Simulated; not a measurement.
# CeP, r2SCAN +U with spin-orbit coupling: a self-consistent calculation at fixed positions

Program: an electronic-structure code (development build), plane waves with its own PAW datasets. The cell is a known structure type with other elements put in, at an estimated volume, with no exact symmetry. It was generated, and needn't be a real material.

## Input

Lengths are in Å, energies in eV and positions fractional. Keys for the starting density, mixing and convergence are left out.

```yaml
crystal:
  lattice:
    - [0.0, 2.87543916, 2.87543916]
    - [2.87543916, 0.0, 2.87543916]
    - [2.87543916, 2.87543916, 0.0]
  atoms:
    - { symbol: Ce, position: [0.001195729, 0.011335484, 0.989029599] }
    - { symbol: P, position: [0.504320466, 0.501604691, 0.500709021] }
kpoints:
  mp_grid: { grid: [5, 5, 5], shift: [0.0, 0.0, 0.0] }
magnetization:
  noncollinear: true
  spin_orbit: true
scf:
  occupations: { method: fermi_dirac }
hamiltonian:
  pseudopotentials: { kind: paw_fr }
  xc: r2scan
  hubbard:
    projectors: all-electron-ortho-atomic
    sites: [{ species: Ce, l: f, u_eff: 3.34 }]
basis:
  ecutwfc: 500
```

## Result

- Free energy: -7336.1158 eV per cell, -3668.0579 eV per atom (its zero depends on the PAW datasets)
- Energy extrapolated to zero smearing: -7336.0600 eV per cell
- Valence electrons: 17
- k-points at the start of the run: 63
- Spin: spinor wavefunctions, with every site's spin moment under 0.01 μB

Electrons near each atom are the smooth valence density's integral over a sphere (radii in Å: Ce 1.40, P 1.39). The spheres may overlap, only waves up to 11 Å⁻¹ are summed, and the values aren't ionic charges.

| Atom | Electrons |
|---|---|
| Ce 1 | 9.28 |
| P 2 | 4.71 |

Eigenvalues of the Hubbard occupation matrices (spin and orbital together):

- Ce 1 4f: 0.01 0.01 0.01 0.01 0.01 0.01 0.02 0.02 0.03 0.03 0.03 0.03 0.30 0.30

Long-wave Fourier components of the smooth valence density, as the integral over the cell of the density times exp(-iG·r), in electrons:

| h k l | d, Å | Re | Im |
|---|---|---|---|
| 0 0 1 | 3.320 | 2.98 | 0.38 |
| 0 1 0 | 3.320 | 2.98 | -0.35 |
| 1 0 0 | 3.320 | 2.99 | 0.02 |
| 1 1 1 | 3.320 | 2.99 | 0.04 |
| 0 1 1 | 2.875 | 5.81 | -0.03 |
| 1 0 1 | 2.875 | 5.80 | 0.20 |
| 1 1 0 | 2.875 | 5.79 | -0.39 |
| 0 1 -1 | 2.033 | 1.86 | -0.21 |
| 1 0 -1 | 2.033 | 1.87 | -0.12 |
| 1 1 2 | 2.033 | 1.87 | 0.07 |
| 1 2 1 | 2.033 | 1.87 | -0.14 |
| 1 -1 0 | 2.033 | 1.88 | 0.09 |
| 2 1 1 | 2.033 | 1.88 | -0.05 |
| 0 1 2 | 1.734 | 0.63 | 0.04 |

A later search on this cell and these settings reached a state 425 meV per atom lower, so the state above isn't the ground state. An open f shell has many self-consistent states, and a run often ends in a higher one.
